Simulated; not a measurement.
# Y2S6F2Ba2, a composed functional: a self-consistent calculation at fixed positions

Program: an electronic-structure code (development build), plane waves with its own PAW datasets. The cell is a known structure type with other elements put in, at an estimated volume. It was generated, and needn't be a real material.

## Input

Lengths are in Å, energies in eV and positions fractional. Keys for the starting density, mixing and convergence are left out.

```yaml
crystal:
  lattice:
    - [4.002898, 0.0, 0.0]
    - [2.001449, -6.624281, 0.0]
    - [0.0, 0.0, -10.043599]
  atoms:
    - { symbol: "Y", position: [0.0, 0.0, 0.0] }
    - { symbol: "Y", position: [0.0, 0.0, 0.5] }
    - { symbol: S, position: [0.63717, 0.72566, 0.95087] }
    - { symbol: S, position: [0.36283, 0.27434, 0.45087] }
    - { symbol: S, position: [0.36283, 0.27434, 0.04913] }
    - { symbol: S, position: [0.63717, 0.72566, 0.54913] }
    - { symbol: F, position: [0.53155, 0.9369, 0.75] }
    - { symbol: F, position: [0.46845, 0.0631, 0.25] }
    - { symbol: S, position: [0.0787, 0.8426, 0.25] }
    - { symbol: S, position: [0.9213, 0.1574, 0.75] }
    - { symbol: Ba, position: [0.24967, 0.50066, 0.75] }
    - { symbol: Ba, position: [0.75033, 0.49934, 0.25] }
kpoints:
  mp_grid: { grid: [5, 3, 2], shift: [0.0, 0.0, 0.5] }
magnetization:
  spin_polarized: false
scf:
  occupations: { method: methfessel_paxton, width: 0.1262 }
  lower_state_search: "off"
hamiltonian:
  pseudopotentials: { kind: paw }
  xc: { exchange: { pbe: 0.61, b88: 0.39 }, correlation: lda }
basis:
  ecutwfc: 420
```

## Result

- Free energy: -27011.6683 eV per cell, -2250.9724 eV per atom (its zero depends on the PAW datasets)
- Energy extrapolated to zero smearing: -27011.6682 eV per cell
- Valence electrons: 92
- k-points at the start of the run: 8
- Spin: not polarised

Electrons near each atom are the smooth valence density's integral over a sphere (radii in Å: Y 1.40, S 1.32, F 0.96, Ba 1.40). The spheres may overlap, only waves up to 11 Å⁻¹ are summed, and the values aren't ionic charges.

| Atom | Electrons |
|---|---|
| Y 1 | 8.82 |
| Y 2 | 8.82 |
| S 3 | 5.33 |
| S 4 | 5.33 |
| S 5 | 5.33 |
| S 6 | 5.33 |
| F 7 | 6.60 |
| F 8 | 6.60 |
| S 9 | 5.34 |
| S 10 | 5.34 |
| Ba 11 | 7.40 |
| Ba 12 | 7.40 |

Long-wave Fourier components of the smooth valence density, as its integral over the cell times exp(-iG·r), in electrons:

| h k l | d, Å | Re | Im |
|---|---|---|---|
| 0 1 0 | 6.624 | 17.5 | 0.00 |
| 0 1 1 | 5.530 | -2.81 | 0.00 |
| 0 1 -1 | 5.530 | 2.81 | 0.00 |
| 0 0 2 | 5.022 | -4.02 | 0.00 |
| 0 1 2 | 4.002 | 6.61 | 0.00 |
| 0 1 -2 | 4.002 | 6.61 | 0.00 |
| 1 0 0 | 3.832 | -1.77 | 0.00 |
| 1 1 0 | 3.832 | -1.77 | 0.00 |
| 1 0 1 | 3.580 | 0.18 | 0.00 |
| 1 0 -1 | 3.580 | -0.18 | 0.00 |
| 1 1 1 | 3.580 | -0.18 | 0.00 |
| 1 1 -1 | 3.580 | 0.18 | 0.00 |
| 0 2 0 | 3.312 | 13.3 | 0.00 |
| 0 2 1 | 3.146 | -1.49 | 0.00 |

This state isn't known to be the ground state.
